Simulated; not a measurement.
# Ga2Ca2N2, PBE: a self-consistent calculation at fixed positions

Program: an electronic-structure code (development build), plane waves with its own PAW datasets. The cell matches entry 2106735 of the Crystallography Open Database, at 1.015 times its volume per atom.

## Input

Lengths are in Å, energies in eV and positions fractional. Keys for the starting density, mixing and convergence are left out.

```yaml
crystal:
  lattice:
    - [3.587967, 0.0, 0.0]
    - [0.0, 3.587967, 0.0]
    - [0.0, 0.0, 7.596038]
  atoms:
    - { symbol: Ga, position: [0.0, 0.5, 0.0839] }
    - { symbol: Ga, position: [0.5, 0.0, 0.9161] }
    - { symbol: Ca, position: [0.0, 0.5, 0.6503] }
    - { symbol: Ca, position: [0.5, 0.0, 0.3497] }
    - { symbol: "N", position: [0.0, 0.5, 0.33] }
    - { symbol: "N", position: [0.5, 0.0, 0.67] }
kpoints:
  mp_grid: { grid: [5, 5, 3], shift: [0.5, 0.5, 0.5] }
magnetization:
  spin_polarized: false
scf:
  occupations: { method: fermi_dirac }
  lower_state_search: "off"
hamiltonian:
  pseudopotentials: { kind: paw }
  xc: pbe
basis:
  ecutwfc: 420
```

## Result

- Free energy: -11972.1073 eV per cell, -1995.3512 eV per atom (its zero depends on the PAW datasets)
- Energy extrapolated to zero smearing: -11972.0995 eV per cell
- Valence electrons: 56
- k-points at the start of the run: 12
- Spin: not polarised

Electrons near each atom are the smooth valence density's integral over a sphere (radii in Å: Ga 1.40, Ca 1.40, N 1.02). The spheres may overlap, only waves up to 11 Å⁻¹ are summed, and the values aren't ionic charges.

| Atom | Electrons |
|---|---|
| Ga 1 | 12.25 |
| Ga 2 | 12.25 |
| Ca 3 | 8.61 |
| Ca 4 | 8.61 |
| N 5 | 4.81 |
| N 6 | 4.81 |

Long-wave Fourier components of the smooth valence density, as its integral over the cell times exp(-iG·r), in electrons:

| h k l | d, Å | Re | Im |
|---|---|---|---|
| 0 0 1 | 7.596 | 5.84 | 0.00 |
| 0 0 2 | 3.798 | 1.50 | 0.00 |
| 0 1 1 | 3.244 | 0.00 | 6.23 |
| 0 1 -1 | 3.244 | 0.00 | -6.23 |
| 1 0 1 | 3.244 | 0.00 | -6.23 |
| 1 0 -1 | 3.244 | 0.00 | 6.23 |
| 0 1 2 | 2.608 | 0.00 | 18.7 |
| 0 1 -2 | 2.608 | 0.00 | -18.7 |
| 1 0 2 | 2.608 | 0.00 | -18.7 |
| 1 0 -2 | 2.608 | 0.00 | 18.7 |
| 1 1 0 | 2.537 | -32.0 | 0.00 |
| 1 -1 0 | 2.537 | -32.0 | 0.00 |
| 0 0 3 | 2.532 | 15.3 | 0.00 |
| 1 1 1 | 2.406 | -5.70 | 0.00 |

This state isn't known to be the ground state.
